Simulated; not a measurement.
# Pd4Na12S8, PBE +U: a self-consistent calculation at fixed positions

Program: an electronic-structure code (development build), plane waves with its own PAW datasets. The cell is disordered. It was generated, and needn't be a real material.

## Input

Lengths are in Å, energies in eV and positions fractional. Keys for the starting density, mixing and convergence are left out.

```yaml
crystal:
  lattice:
    - [7.853807, 1.328927, 0.357577]
    - [0.686607, 8.477947, 0.774783]
    - [0.077608, 0.367163, 8.435123]
  atoms:
    - { symbol: Pd, position: [0.072156, 0.161708, 0.185091] }
    - { symbol: Pd, position: [0.428533, 0.241248, 0.971805] }
    - { symbol: Pd, position: [0.119912, 0.393428, 0.796609] }
    - { symbol: Pd, position: [0.23975, 0.772454, 0.1495] }
    - { symbol: Na, position: [0.375119, 0.992887, 0.537541] }
    - { symbol: Na, position: [0.691207, 0.608968, 0.03403] }
    - { symbol: Na, position: [0.914871, 0.778236, 0.336264] }
    - { symbol: Na, position: [0.353006, 0.598686, 0.865388] }
    - { symbol: S, position: [0.621552, 0.672953, 0.432433] }
    - { symbol: S, position: [0.042235, 0.576575, 0.102186] }
    - { symbol: S, position: [0.350456, 0.228551, 0.2758] }
    - { symbol: S, position: [0.426321, 0.47709, 0.181799] }
    - { symbol: S, position: [0.680078, 0.05287, 0.413412] }
    - { symbol: S, position: [0.605211, 0.970917, 0.778332] }
    - { symbol: S, position: [0.587774, 0.460848, 0.637206] }
    - { symbol: S, position: [0.427215, 0.303958, 0.523594] }
    - { symbol: Na, position: [0.914945, 0.738673, 0.749541] }
    - { symbol: Na, position: [0.279938, 0.666368, 0.498152] }
    - { symbol: Na, position: [0.524254, 0.928605, 0.19116] }
    - { symbol: Na, position: [0.727507, 0.360793, 0.348012] }
    - { symbol: Na, position: [0.210252, 0.033673, 0.878233] }
    - { symbol: Na, position: [0.968292, 0.071552, 0.568809] }
    - { symbol: Na, position: [0.08089, 0.406379, 0.446009] }
    - { symbol: Na, position: [0.826191, 0.038328, 0.98714] }
kpoints:
  mp_grid: { grid: [3, 3, 2], shift: [0.5, 0.5, 0.0] }
magnetization:
  spin_polarized: false
scf:
  occupations: { method: fermi_dirac }
  lower_state_search: "off"
hamiltonian:
  pseudopotentials: { kind: paw }
  xc: pbe
  hubbard:
    projectors: all-electron-ortho-atomic
    sites: [{ species: Pd, l: d, u: 1.48, j: 0.92 }]
basis:
  ecutwfc: 420
```

## Result

- Free energy: -52947.2436 eV per cell, -2206.1352 eV per atom (its zero depends on the PAW datasets)
- Energy extrapolated to zero smearing: -52947.0805 eV per cell
- Valence electrons: 228
- k-points at the start of the run: 10
- Spin: not polarised

Electrons near each atom are the smooth valence density's integral over a sphere (radii in Å: Pd 1.40, Na 1.40, S 1.32). The spheres may overlap, only waves up to 11 Å⁻¹ are summed, and the values aren't ionic charges.

| Atom | Electrons |
|---|---|
| Pd 1 | 17.02 |
| Pd 2 | 17.05 |
| Pd 3 | 17.03 |
| Pd 4 | 17.12 |
| Na 5 | 8.35 |
| Na 6 | 8.24 |
| Na 7 | 8.36 |
| Na 8 | 8.33 |
| S 9 | 5.20 |
| S 10 | 5.13 |
| S 11 | 5.26 |
| S 12 | 5.22 |
| S 13 | 5.18 |
| S 14 | 5.12 |
| S 15 | 5.16 |
| S 16 | 5.18 |
| Na 17 | 8.26 |
| Na 18 | 8.32 |
| Na 19 | 8.35 |
| Na 20 | 8.37 |
| Na 21 | 8.32 |
| Na 22 | 8.27 |
| Na 23 | 8.32 |
| Na 24 | 8.24 |

Eigenvalues of the Hubbard occupation matrices (for one spin):

- Pd 1 4d: 0.92 0.96 0.97 0.98 0.98
- Pd 2 4d: 0.90 0.93 0.97 0.98 0.99
- Pd 3 4d: 0.93 0.97 0.98 0.98 0.99
- Pd 4 4d: 0.89 0.95 0.97 0.98 0.99

Long-wave Fourier components of the smooth valence density, as its integral over the cell times exp(-iG·r), in electrons:

| h k l | d, Å | Re | Im |
|---|---|---|---|
| 0 0 1 | 8.363 | 16.5 | -18.3 |
| 0 1 0 | 8.209 | 1.43 | -11.3 |
| 1 0 0 | 7.720 | 1.64 | -36.7 |
| 1 1 0 | 6.462 | -8.17 | 7.45 |
| 0 1 1 | 6.257 | 10.0 | -14.0 |
| 1 0 1 | 5.756 | -1.66 | -14.5 |
| 1 0 -1 | 5.593 | -6.66 | -16.3 |
| 0 1 -1 | 5.527 | -2.43 | 6.46 |
| 1 1 1 | 5.443 | -18.9 | -12.6 |
| 1 -1 0 | 5.045 | 9.26 | 7.13 |
| 1 1 -1 | 4.838 | 12.5 | 21.2 |
| 1 -1 -1 | 4.433 | 17.4 | -12.6 |
| 1 -1 1 | 4.215 | 3.76 | 2.43 |
| 0 0 2 | 4.182 | 5.21 | 3.57 |

This state isn't known to be the ground state.
